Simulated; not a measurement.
# Al2Ag2Te4, r2SCAN: a self-consistent calculation at fixed positions

Program: an electronic-structure code (development build), plane waves with its own PAW datasets. The cell is strained, with displaced atoms. It was generated, and needn't be a real material.

## Input

Lengths are in Å, energies in eV and positions fractional. Keys for the starting density, mixing and convergence are left out.

```yaml
crystal:
  lattice:
    - [-0.046406, 6.31777, -0.094515]
    - [6.524985, -0.046406, -0.175187]
    - [3.403875, 3.224477, -6.13968]
  atoms:
    - { symbol: Al, position: [0.493871, 0.509726, 0.02134] }
    - { symbol: Al, position: [0.238236, 0.750966, 0.490181] }
    - { symbol: Ag, position: [0.978526, 0.975413, 0.02532] }
    - { symbol: Ag, position: [0.737936, 0.247073, 0.486719] }
    - { symbol: Te, position: [0.384976, 0.391781, 0.745983] }
    - { symbol: Te, position: [0.611395, 0.119854, 0.254951] }
    - { symbol: Te, position: [0.863922, 0.867867, 0.74971] }
    - { symbol: Te, position: [0.153871, 0.627828, 0.233666] }
kpoints:
  mp_grid: { grid: [3, 3, 3], shift: [0.5, 0.5, 0.0] }
magnetization:
  spin_polarized: false
scf:
  occupations: { method: fermi_dirac }
  lower_state_search: "off"
hamiltonian:
  pseudopotentials: { kind: paw }
  xc: r2scan
basis:
  ecutwfc: 500
```

## Result

- Free energy: -44270.9500 eV per cell, -5533.8688 eV per atom (its zero depends on the PAW datasets)
- Energy extrapolated to zero smearing: -44270.9500 eV per cell
- Valence electrons: 108
- k-points at the start of the run: 14
- Spin: not polarised

Electrons near each atom are the smooth valence density's integral over a sphere (radii in Å: Al 1.40, Ag 1.40, Te 1.40). The spheres may overlap, only waves up to 11 Å⁻¹ are summed, and the values aren't ionic charges.

| Atom | Electrons |
|---|---|
| Al 1 | 2.06 |
| Al 2 | 1.90 |
| Ag 3 | 18.06 |
| Ag 4 | 18.09 |
| Te 5 | 14.14 |
| Te 6 | 14.24 |
| Te 7 | 14.22 |
| Te 8 | 14.28 |

Long-wave Fourier components of the smooth valence density, as the integral over the cell of the density times exp(-iG·r), in electrons:

| h k l | d, Å | Re | Im |
|---|---|---|---|
| 0 0 1 | 5.996 | 0.45 | -4.30 |
| 0 1 1 | 5.862 | 11.4 | 14.8 |
| 1 0 1 | 5.659 | 15.2 | -14.8 |
| 0 1 0 | 5.599 | 14.2 | -10.3 |
| 1 0 0 | 5.519 | 9.71 | 15.9 |
| 1 -1 0 | 4.571 | 0.23 | 1.04 |
| 1 1 1 | 4.500 | 0.22 | -0.89 |
| 1 1 2 | 3.706 | 30.7 | -40.8 |
| 1 -1 -1 | 3.664 | 28.6 | -41.7 |
| 1 -1 1 | 3.607 | 29.0 | 42.9 |
| 1 1 0 | 3.501 | 30.1 | 47.3 |
| 0 1 2 | 3.494 | 17.9 | -14.1 |
| 1 0 2 | 3.425 | 10.3 | 9.79 |
| 1 0 -1 | 3.332 | 16.1 | -11.1 |

This state isn't known to be the ground state.
